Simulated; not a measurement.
# Cu2ZnSnS3, a composed functional: a self-consistent calculation at fixed positions

Program: an electronic-structure code (development build), plane waves with its own PAW datasets. The cell is a crystal's, with a point defect. It was generated, and needn't be a real material.

## Input

Lengths are in Å, energies in eV and positions fractional. Keys for the starting density, mixing and convergence are left out.

```yaml
crystal:
  lattice:
    - [0.012001, 5.362959, 0.004912]
    - [5.373756, 0.012001, 0.006079]
    - [2.68681, 2.682577, -5.360001]
  atoms:
    - { symbol: Cu, position: [0.988151, 0.996438, 0.020869] }
    - { symbol: Cu, position: [0.749544, 0.258371, 0.509747] }
    - { symbol: Zn, position: [0.255107, 0.754133, 0.489864] }
    - { symbol: Sn, position: [0.470033, 0.48331, 0.013387] }
    - { symbol: S, position: [0.35141, 0.882978, 0.75149] }
    - { symbol: S, position: [0.101335, 0.116526, 0.25881] }
    - { symbol: S, position: [0.628857, 0.607272, 0.266482] }
kpoints:
  mp_grid: { grid: [4, 4, 4], shift: [0.5, 0.5, 0.0] }
magnetization:
  spin_polarized: false
scf:
  occupations: { method: gaussian, width: 0.0323 }
  lower_state_search: "off"
hamiltonian:
  pseudopotentials: { kind: paw }
  xc:
    exchange: { pbe: { weight: 1.0, kappa: 1.214, mu: 0.144 } }
    correlation: { pbe: { weight: 1.0, beta: 0.0825 } }
basis:
  ecutwfc: 420
```

## Result

- Free energy: -25080.4500 eV per cell, -3582.9214 eV per atom (its zero depends on the PAW datasets)
- Energy extrapolated to zero smearing: -25080.4500 eV per cell
- Valence electrons: 82
- k-points at the start of the run: 32
- Spin: not polarised

Electrons near each atom are the smooth valence density's integral over a sphere (radii in Å: Cu 1.40, Zn 1.40, Sn 1.40, S 1.32). The spheres may overlap, only waves up to 11 Å⁻¹ are summed, and the values aren't ionic charges.

| Atom | Electrons |
|---|---|
| Cu 1 | 18.63 |
| Cu 2 | 18.55 |
| Zn 3 | 11.30 |
| Sn 4 | 12.41 |
| S 5 | 5.43 |
| S 6 | 5.58 |
| S 7 | 5.48 |

Long-wave Fourier components of the smooth valence density, as its integral over the cell times exp(-iG·r), in electrons:

| h k l | d, Å | Re | Im |
|---|---|---|---|
| 0 0 1 | 5.365 | 0.14 | -7.37 |
| 0 1 0 | 4.809 | 8.51 | -4.79 |
| 1 0 0 | 4.801 | 3.65 | 3.16 |
| 0 1 1 | 4.801 | 5.28 | 7.82 |
| 1 0 1 | 4.794 | 8.90 | -12.1 |
| 1 1 1 | 3.804 | -3.41 | 3.03 |
| 1 -1 0 | 3.788 | 3.84 | -0.18 |
| 1 1 0 | 3.108 | 47.1 | -5.75 |
| 1 1 2 | 3.099 | 45.7 | 5.03 |
| 1 -1 1 | 3.095 | 46.3 | -9.01 |
| 1 -1 -1 | 3.094 | 44.8 | 13.2 |
| 0 1 -1 | 2.981 | 7.54 | 4.92 |
| 1 0 -1 | 2.978 | 5.93 | -3.58 |
| 0 1 2 | 2.974 | 0.74 | -10.8 |

This state isn't known to be the ground state.
